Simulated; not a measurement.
# Zr2Te2Ge2, a composed functional: a self-consistent calculation at fixed positions

Program: an electronic-structure code (development build), plane waves with its own PAW datasets. The cell matches entry 1538437 of the Crystallography Open Database, at 1.010 times its volume per atom.

## Input

Lengths are in Å, energies in eV and positions fractional. Keys for the starting density, mixing and convergence are left out.

```yaml
crystal:
  lattice:
    - [3.842667, 0.0, 0.0]
    - [0.0, 3.842667, 0.0]
    - [0.0, 0.0, 8.628443]
  atoms:
    - { symbol: Zr, position: [0.0, 0.5, 0.244] }
    - { symbol: Zr, position: [0.5, 0.0, 0.756] }
    - { symbol: Te, position: [0.0, 0.5, 0.623] }
    - { symbol: Te, position: [0.5, 0.0, 0.377] }
    - { symbol: Ge, position: [0.0, 0.0, 0.0] }
    - { symbol: Ge, position: [0.5, 0.5, 0.0] }
kpoints:
  mp_grid: { grid: [5, 5, 2], shift: [0.5, 0.5, 0.0] }
magnetization:
  spin_polarized: false
scf:
  occupations: { method: fermi_dirac, width: 0.0176 }
  lower_state_search: "off"
hamiltonian:
  pseudopotentials: { kind: paw }
  xc: { exchange: b88, correlation: none }
basis:
  ecutwfc: 420
```

## Result

- Free energy: -30661.7968 eV per cell, -5110.2995 eV per atom (its zero depends on the PAW datasets)
- Energy extrapolated to zero smearing: -30661.7929 eV per cell
- Valence electrons: 84
- k-points at the start of the run: 12
- Spin: not polarised

Electrons near each atom are the smooth valence density's integral over a sphere (radii in Å: Zr 1.40, Te 1.40, Ge 1.40). The spheres may overlap, only waves up to 11 Å⁻¹ are summed, and the values aren't ionic charges.

| Atom | Electrons |
|---|---|
| Zr 1 | 10.07 |
| Zr 2 | 10.07 |
| Te 3 | 14.34 |
| Te 4 | 14.34 |
| Ge 5 | 13.15 |
| Ge 6 | 13.15 |

Long-wave Fourier components of the smooth valence density, as its integral over the cell times exp(-iG·r), in electrons:

| h k l | d, Å | Re | Im |
|---|---|---|---|
| 0 0 1 | 8.628 | 6.13 | 0.00 |
| 0 0 2 | 4.314 | 7.13 | 0.00 |
| 0 1 1 | 3.510 | 0.00 | -0.97 |
| 0 1 -1 | 3.510 | 0.00 | 0.97 |
| 1 0 1 | 3.510 | 0.00 | 0.97 |
| 1 0 -1 | 3.510 | 0.00 | -0.97 |
| 0 0 3 | 2.876 | 29.8 | 0.00 |
| 0 1 2 | 2.869 | 0.00 | 19.0 |
| 0 1 -2 | 2.869 | 0.00 | -19.0 |
| 1 0 2 | 2.869 | 0.00 | -19.0 |
| 1 0 -2 | 2.869 | 0.00 | 19.0 |
| 1 1 0 | 2.717 | -9.29 | 0.00 |
| 1 -1 0 | 2.717 | -9.29 | 0.00 |
| 1 1 1 | 2.592 | 29.1 | 0.00 |

This state isn't known to be the ground state.
